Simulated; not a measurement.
# TmSe, r2SCAN +U with spin-orbit coupling: a self-consistent calculation at fixed positions

Program: an electronic-structure code (development build), plane waves with its own PAW datasets. The cell is strained, with displaced atoms. It was generated, and needn't be a real material.

## Input

Lengths are in Å, energies in eV and positions fractional. Keys for the starting density, mixing and convergence are left out.

```yaml
crystal:
  lattice:
    - [0.042473, 2.817362, 2.830232]
    - [2.823847, -0.000129, 2.872834]
    - [2.837029, 2.873146, -0.013311]
  atoms:
    - { symbol: Tm, position: [0.614251, 0.474821, 0.478333], spin: 2, spin_axis: [-0.71408, -0.54451, 0.44001] }
    - { symbol: Se, position: [0.014354, 0.936315, 0.042495] }
kpoints:
  mp_grid: { grid: [6, 6, 5], shift: [0.5, 0.5, 0.0] }
magnetization:
  noncollinear: true
  spin_orbit: true
scf:
  occupations: { method: gaussian, width: 0.0443 }
hamiltonian:
  pseudopotentials: { kind: paw_fr }
  xc: r2scan
  hubbard:
    projectors: all-electron-ortho-atomic
    sites: [{ species: Tm, l: f, u_eff: 6.33 }]
basis:
  ecutwfc: 500
```

## Result

- Free energy: -18377.9134 eV per cell, -9188.9567 eV per atom (its zero depends on the PAW datasets)
- Energy extrapolated to zero smearing: -18377.9133 eV per cell
- Valence electrons: 39
- k-points at the start of the run: 180
- Spin: spinor wavefunctions
- Total spin moment of the cell: about (-0.7, -0.5, 0.4) μB

Electrons near each atom are the smooth valence density's integral over a sphere (radii in Å: Tm 1.40, Se 1.40). The spheres may overlap, only waves up to 11 Å⁻¹ are summed, and the values aren't ionic charges. The spin moments are the program's own, under a smooth weight round each atom that overlaps its neighbours', so an atom can show some of a neighbour's spin and they needn't add up to the total.

| Atom | Electrons | Spin moment (x, y, z), μB |
|---|---|---|
| Tm 1 | 21.09 | -0.67, -0.51, 0.41 |
| Se 2 | 15.36 | 0.00, 0.00, 0.00 |

Eigenvalues of the Hubbard occupation matrices (spin and orbital together):

- Tm 1 4f: 0.00 0.98 0.98 0.99 0.99 0.99 0.99 0.99 0.99 1.00 1.00 1.00 1.00 1.00

Long-wave Fourier components of the smooth valence density, as the integral over the cell of the density times exp(-iG·r), in electrons:

| h k l | d, Å | Re | Im |
|---|---|---|---|
| 0 0 1 | 3.308 | -5.35 | -5.37 |
| 1 1 1 | 3.288 | -3.61 | 7.39 |
| 0 1 0 | 3.287 | -5.79 | 1.91 |
| 1 0 0 | 3.222 | -1.02 | 9.88 |
| 1 1 0 | 2.858 | 23.2 | -4.94 |
| 1 0 1 | 2.845 | 22.9 | -12.2 |
| 0 1 1 | 2.809 | 25.1 | 5.84 |
| 0 1 -1 | 2.036 | 18.1 | 5.15 |
| 1 1 2 | 2.019 | 19.0 | -5.10 |
| 1 2 1 | 2.014 | 18.4 | 0.25 |
| 2 1 1 | 1.996 | 12.6 | -11.0 |
| 1 0 -1 | 1.993 | 15.3 | -7.47 |
| 1 -1 0 | 1.979 | 14.2 | -12.6 |
| 1 0 2 | 1.731 | -3.74 | 0.47 |

This state isn't known to be the ground state. An open f shell has many self-consistent states, and a run often ends in a higher one.
